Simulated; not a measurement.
# Se8Cr5TlV, a composed functional: a self-consistent calculation at fixed positions

Program: an electronic-structure code (development build), plane waves with its own PAW datasets. The cell is a crystal's, with a point defect. It was generated, and needn't be a real material.

## Input

Lengths are in Å, energies in eV and positions fractional. Keys for the starting density, mixing and convergence are left out.

```yaml
crystal:
  lattice:
    - [-0.071474, 3.598745, -0.104152]
    - [9.733389, -1.985297, 0.024126]
    - [2.3794, 0.20551, -9.470547]
  atoms:
    - { symbol: Se, position: [0.984119, 0.866807, 0.691317] }
    - { symbol: Se, position: [0.079013, 0.142828, 0.35683] }
    - { symbol: Cr, position: [0.797554, 0.588476, 0.839561] }
    - { symbol: Cr, position: [0.142361, 0.401835, 0.176021] }
    - { symbol: Se, position: [0.665176, 0.35672, 0.007632] }
    - { symbol: Se, position: [0.339393, 0.647563, 0.006291] }
    - { symbol: Cr, position: [0.094878, 0.311934, 0.509998] }
    - { symbol: Cr, position: [0.889031, 0.675733, 0.463638] }
    - { symbol: Se, position: [0.588902, 0.161416, 0.704593] }
    - { symbol: Se, position: [0.51129, 0.865731, 0.32664] }
    - { symbol: Se, position: [0.238119, 0.521849, 0.666538] }
    - { symbol: Se, position: [0.744679, 0.473704, 0.365461] }
    - { symbol: Cr, position: [0.565233, 0.031939, 0.474863] }
    - { symbol: Tl, position: [0.007635, 0.987196, 0.02005] }
    - { symbol: V, position: [0.029853, 0.328445, 0.820259] }
kpoints:
  mp_grid: { grid: [5, 2, 2], shift: [0.5, 0.5, 0.0] }
magnetization:
  spin_polarized: false
scf:
  occupations: { method: fermi_dirac }
  lower_state_search: "off"
hamiltonian:
  pseudopotentials: { kind: paw }
  xc: { exchange: { pbe: 0.82, rpbe: 0.18 }, correlation: pbe }
basis:
  ecutwfc: 420
```

## Result

- Free energy: -75012.0033 eV per cell, -5000.8002 eV per atom (its zero depends on the PAW datasets)
- Energy extrapolated to zero smearing: -75011.5378 eV per cell
- Valence electrons: 224
- k-points at the start of the run: 10
- Spin: not polarised

Electrons near each atom are the smooth valence density's integral over a sphere (radii in Å: Se 1.40, Cr 1.40, Tl 1.40, V 1.40). The spheres may overlap, only waves up to 11 Å⁻¹ are summed, and the values aren't ionic charges.

| Atom | Electrons |
|---|---|
| Se 1 | 14.79 |
| Se 2 | 15.43 |
| Cr 3 | 13.24 |
| Cr 4 | 13.15 |
| Se 5 | 15.26 |
| Se 6 | 14.96 |
| Cr 7 | 13.20 |
| Cr 8 | 13.00 |
| Se 9 | 14.97 |
| Se 10 | 14.98 |
| Se 11 | 15.34 |
| Se 12 | 15.12 |
| Cr 13 | 13.61 |
| Tl 14 | 11.12 |
| V 15 | 12.46 |

Long-wave Fourier components of the smooth valence density, as its integral over the cell times exp(-iG·r), in electrons:

| h k l | d, Å | Re | Im |
|---|---|---|---|
| 0 0 1 | 9.452 | -22.8 | 8.58 |
| 0 1 0 | 9.389 | -24.9 | -15.8 |
| 0 1 1 | 7.682 | -22.0 | -5.01 |
| 0 1 -1 | 5.963 | -19.3 | 9.61 |
| 0 0 2 | 4.726 | 10.1 | 21.5 |
| 0 1 2 | 4.718 | -6.16 | 2.52 |
| 0 2 0 | 4.694 | 15.1 | 7.71 |
| 0 2 1 | 4.694 | 13.6 | 2.19 |
| 0 1 -2 | 3.855 | -1.36 | 2.75 |
| 0 2 -1 | 3.842 | -14.8 | 15.6 |
| 0 2 2 | 3.841 | 11.1 | -14.4 |
| 1 -1 0 | 3.563 | -9.52 | 11.1 |
| 1 0 0 | 3.496 | 21.8 | 7.60 |
| 1 0 1 | 3.391 | -8.61 | 4.46 |

This state isn't known to be the ground state.
